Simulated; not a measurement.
# Ga2Pt2, PBE: a self-consistent calculation at fixed positions

Program: an electronic-structure code (development build), plane waves with its own PAW datasets. The cell is a slab in vacuum. It was generated, and needn't be a real material.

## Input

Lengths are in Å, energies in eV and positions fractional. Keys for the starting density, mixing and convergence are left out.

```yaml
crystal:
  lattice:
    - [3.459276, 0.0, 0.0]
    - [-0.033448, 3.896352, 0.0]
    - [0.0, 0.0, 19.036867]
  atoms:
    - { symbol: Ga, position: [0.94903, 0.0, 0.55349796] }
    - { symbol: Pt, position: [0.470078, 0.9916, 0.44650204] }
    - { symbol: Pt, position: [0.478191, 0.48092, 0.55186579] }
    - { symbol: Ga, position: [0.979836, 0.493223, 0.4472635] }
kpoints:
  mp_grid: { grid: [5, 5, 1], shift: [0.5, 0.5, 0.0] }
magnetization:
  spin_polarized: false
scf:
  occupations: { method: fermi_dirac }
  lower_state_search: "off"
hamiltonian:
  pseudopotentials: { kind: paw }
  xc: pbe
efield:
  axis: 3
  dipole_correction: true
basis:
  ecutwfc: 420
```

## Result

- Free energy: -32612.4027 eV per cell, -8153.1007 eV per atom (its zero depends on the PAW datasets)
- Energy extrapolated to zero smearing: -32612.3668 eV per cell
- Valence electrons: 62
- k-points at the start of the run: 13
- Spin: not polarised

Electrons near each atom are the smooth valence density's integral over a sphere (radii in Å: Ga 1.40, Pt 1.40). The spheres may overlap, only waves up to 11 Å⁻¹ are summed, and the values aren't ionic charges.

| Atom | Electrons |
|---|---|
| Ga 1 | 12.18 |
| Pt 2 | 17.09 |
| Pt 3 | 17.10 |
| Ga 4 | 12.18 |

Long-wave Fourier components of the smooth valence density, as its integral over the cell times exp(-iG·r), in electrons:

| h k l | d, Å | Re | Im |
|---|---|---|---|
| 0 0 1 | 19.037 | -57.8 | -0.11 |
| 0 0 2 | 9.518 | 46.3 | 0.18 |
| 0 0 3 | 6.346 | -30.0 | -0.18 |
| 0 0 4 | 4.759 | 12.3 | 0.10 |
| 0 1 0 | 3.896 | 0.08 | -1.33 |
| 0 1 1 | 3.817 | 0.57 | -0.57 |
| 0 1 -1 | 3.817 | -0.61 | 3.06 |
| 0 0 5 | 3.807 | 4.05 | 0.03 |
| 0 1 2 | 3.606 | -1.23 | 2.13 |
| 0 1 -2 | 3.606 | 0.93 | -4.17 |
| 1 0 0 | 3.459 | -5.27 | 0.35 |
| 1 0 1 | 3.403 | 4.04 | -0.35 |
| 1 0 -1 | 3.403 | 5.69 | -0.32 |
| 0 1 3 | 3.320 | 1.75 | -3.01 |

This state isn't known to be the ground state.
